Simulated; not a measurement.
# Bi2I2Mo2, a composed functional: a self-consistent calculation at fixed positions

Program: an electronic-structure code (development build), plane waves with its own PAW datasets. The cell is a known structure type with other elements put in, at an estimated volume. It was generated, and needn't be a real material.

## Input

Lengths are in Å, energies in eV and positions fractional. Keys for the starting density, mixing and convergence are left out.

```yaml
crystal:
  lattice:
    - [4.36059562, 0.0, 0.0]
    - [0.0, 4.36059562, 0.0]
    - [0.0, 0.0, 9.05584573]
  atoms:
    - { symbol: Bi, position: [0.25, 0.25, 0.16392] }
    - { symbol: Bi, position: [0.75, 0.75, 0.83608] }
    - { symbol: I, position: [0.25, 0.25, 0.66297] }
    - { symbol: I, position: [0.75, 0.75, 0.33703] }
    - { symbol: Mo, position: [0.75, 0.25, 0.0] }
    - { symbol: Mo, position: [0.25, 0.75, 0.0] }
kpoints:
  mp_grid: { grid: [4, 4, 2], shift: [0.5, 0.5, 0.5] }
magnetization:
  spin_polarized: false
scf:
  occupations: { method: fermi_dirac }
  lower_state_search: "off"
hamiltonian:
  pseudopotentials: { kind: paw }
  xc:
    exchange: { pbe: { weight: 1.0, kappa: 0.929, mu: 0.1015 } }
    correlation: lda
basis:
  ecutwfc: 420
```

## Result

- Free energy: -49326.6295 eV per cell, -8221.1049 eV per atom (its zero depends on the PAW datasets)
- Energy extrapolated to zero smearing: -49326.5098 eV per cell
- Valence electrons: 92
- k-points at the start of the run: 3
- Spin: not polarised

Electrons near each atom are the smooth valence density's integral over a sphere (radii in Å: Bi 1.40, I 1.40, Mo 1.40). The spheres may overlap, only waves up to 11 Å⁻¹ are summed, and the values aren't ionic charges.

| Atom | Electrons |
|---|---|
| Bi 1 | 13.23 |
| Bi 2 | 13.23 |
| I 3 | 15.06 |
| I 4 | 15.06 |
| Mo 5 | 12.80 |
| Mo 6 | 12.80 |

Long-wave Fourier components of the smooth valence density, as its integral over the cell times exp(-iG·r), in electrons:

| h k l | d, Å | Re | Im |
|---|---|---|---|
| 0 0 1 | 9.056 | 23.6 | 0.00 |
| 0 0 2 | 4.528 | -1.24 | 0.00 |
| 0 1 1 | 3.929 | 3.83 | 0.00 |
| 0 1 -1 | 3.929 | -3.83 | 0.00 |
| 1 0 1 | 3.929 | 3.83 | 0.00 |
| 1 0 -1 | 3.929 | -3.83 | 0.00 |
| 0 1 2 | 3.141 | -33.4 | 0.00 |
| 0 1 -2 | 3.141 | 33.4 | 0.00 |
| 1 0 2 | 3.141 | -33.4 | 0.00 |
| 1 0 -2 | 3.141 | 33.4 | 0.00 |
| 1 1 0 | 3.083 | -21.1 | 0.00 |
| 1 -1 0 | 3.083 | 21.1 | 0.00 |
| 0 0 3 | 3.019 | 20.2 | 0.00 |
| 1 1 1 | 2.919 | 17.3 | 0.00 |

This state isn't known to be the ground state.
